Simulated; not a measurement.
# PdHf2, PBE: a self-consistent calculation at fixed positions

Program: an electronic-structure code (development build), plane waves with its own PAW datasets. The system is an isolated atom, molecule or cluster in a periodic box.

## Input

Lengths are in Å, energies in eV and positions fractional. Keys for the starting density, mixing and convergence are left out.

```yaml
crystal:
  lattice:
    - [11.845774, 0.0, 0.0]
    - [0.0, 11.61636, 0.0]
    - [0.0, 0.0, 11.270909]
  atoms:
    - { symbol: Pd, position: [0.480589827, 0.568553756, 0.400090156], spin: 1 }
    - { symbol: Hf, position: [0.380674113, 0.611807865, 0.599909844] }
    - { symbol: Hf, position: [0.619325887, 0.388192135, 0.426299008] }
kpoints:
  mp_grid: { grid: [1, 1, 1], shift: [0.0, 0.0, 0.0] }
magnetization:
  spin_polarized: true
scf:
  occupations: { method: fermi_dirac }
hamiltonian:
  pseudopotentials: { kind: paw }
  xc: pbe
basis:
  ecutwfc: 420
```

## Result

- Free energy: -38404.2850 eV per cell, -12801.4283 eV per atom (its zero depends on the PAW datasets)
- Energy extrapolated to zero smearing: -38404.1758 eV per cell
- Valence electrons: 70
- k-points at the start of the run: 1
- Spin: collinear
- Total spin moment of the cell: about 0.1 μB

Electrons near each atom are the smooth valence density's integral over a sphere (radii in Å: Pd 1.40, Hf 1.40). The spheres may overlap, only waves up to 11 Å⁻¹ are summed, and the values aren't ionic charges. The spin moments are the program's own, from other spheres that don't overlap.

| Atom | Electrons | Spin moment, μB |
|---|---|---|
| Pd 1 | 17.20 | 0.00 |
| Hf 2 | 23.70 | -0.64 |
| Hf 3 | 23.68 | 0.72 |

Long-wave Fourier components of the smooth valence density, as its integral over the cell times exp(-iG·r), in electrons:

| h k l | d, Å | Re | Im |
|---|---|---|---|
| 1 0 0 | 11.846 | -54.2 | -2.13 |
| 0 1 0 | 11.616 | -54.2 | 7.31 |
| 0 0 1 | 11.271 | -56.8 | -6.79 |
| 1 1 0 | 8.294 | 64.5 | -5.17 |
| 1 -1 0 | 8.294 | 20.4 | 8.87 |
| 1 0 1 | 8.165 | 59.6 | 7.70 |
| 1 0 -1 | 8.165 | 28.1 | -7.06 |
| 0 1 1 | 8.089 | 32.0 | 2.01 |
| 0 1 -1 | 8.089 | 55.8 | -10.9 |
| 1 1 1 | 6.680 | -56.6 | -1.75 |
| 1 1 -1 | 6.680 | -48.5 | 10.1 |
| 1 -1 1 | 6.680 | -35.1 | -12.8 |
| 1 -1 -1 | 6.680 | 2.69 | 2.77 |
| 2 0 0 | 5.923 | 19.0 | 3.83 |

This state isn't known to be the ground state.
